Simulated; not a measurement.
# Ga2Cl6, PBE0: a self-consistent calculation at fixed positions

Program: an electronic-structure code (development build), plane waves with its own PAW datasets. The cell is a known structure type with other elements put in, at an estimated volume. It was generated, and needn't be a real material.

## Input

Lengths are in Å, energies in eV and positions fractional. Keys for the starting density, mixing and convergence are left out.

```yaml
crystal:
  lattice:
    - [6.307397, 0.0, 0.0]
    - [-3.153698, 5.462369, 0.0]
    - [0.0, 0.0, 6.644199]
  atoms:
    - { symbol: Ga, position: [0.3333, 0.6667, 0.25] }
    - { symbol: Ga, position: [0.6666, 0.3333, 0.75] }
    - { symbol: Cl, position: [0.0393, 0.357, 0.25] }
    - { symbol: Cl, position: [0.6823, 0.0393, 0.75] }
    - { symbol: Cl, position: [0.643, 0.6823, 0.25] }
    - { symbol: Cl, position: [0.9607, 0.643, 0.75] }
    - { symbol: Cl, position: [0.3177, 0.9607, 0.25] }
    - { symbol: Cl, position: [0.357, 0.3177, 0.75] }
kpoints:
  mp_grid: { grid: [2, 2, 2], shift: [0, 0, 0] }
magnetization:
  spin_polarized: false
scf:
  occupations: { method: methfessel_paxton, width: 0.0133 }
hamiltonian:
  pseudopotentials: { kind: paw }
  xc: pbe0
basis:
  ecutwfc: 420
```

## Result

The hybrid ran on the mesh above. Its free energy and density were then corrected to a 4×4×3 mesh, by adding the change that a PBE run showed between the two meshes.

- Free energy: -14054.6396 eV per cell, -1756.8299 eV per atom (its zero depends on the PAW datasets)
- Valence electrons: 68
- k-points at the start of the run: 8
- Spin: not polarised

Electrons near each atom are the smooth valence density's integral over a sphere (radii in Å: Ga 1.40, Cl 1.28). The spheres may overlap, only waves up to 11 Å⁻¹ are summed, and the values aren't ionic charges.

| Atom | Electrons |
|---|---|
| Ga 1 | 13.64 |
| Ga 2 | 13.64 |
| Cl 3 | 6.47 |
| Cl 4 | 6.47 |
| Cl 5 | 6.47 |
| Cl 6 | 6.47 |
| Cl 7 | 6.47 |
| Cl 8 | 6.48 |

Long-wave Fourier components of the smooth valence density, as its integral over the cell times exp(-iG·r), in electrons:

| h k l | d, Å | Re | Im |
|---|---|---|---|
| 0 1 0 | 5.462 | -11.9 | 0.00 |
| 1 0 0 | 5.462 | -11.9 | 0.00 |
| 1 -1 0 | 5.462 | -11.9 | 0.00 |
| 0 1 1 | 4.220 | 21.7 | 0.00 |
| 0 1 -1 | 4.220 | -21.7 | 0.00 |
| 1 0 1 | 4.220 | -21.7 | -0.01 |
| 1 0 -1 | 4.220 | 21.7 | 0.01 |
| 1 -1 1 | 4.220 | 21.7 | 0.01 |
| 1 -1 -1 | 4.220 | -21.7 | -0.01 |
| 0 0 2 | 3.322 | -43.1 | 0.00 |
| 1 1 0 | 3.154 | 7.53 | 0.01 |
| 1 -2 0 | 3.154 | 7.53 | 0.01 |
| 2 -1 0 | 3.154 | 7.53 | 0.01 |
| 1 1 1 | 2.849 | -16.1 | 0.00 |

This state isn't known to be the ground state.
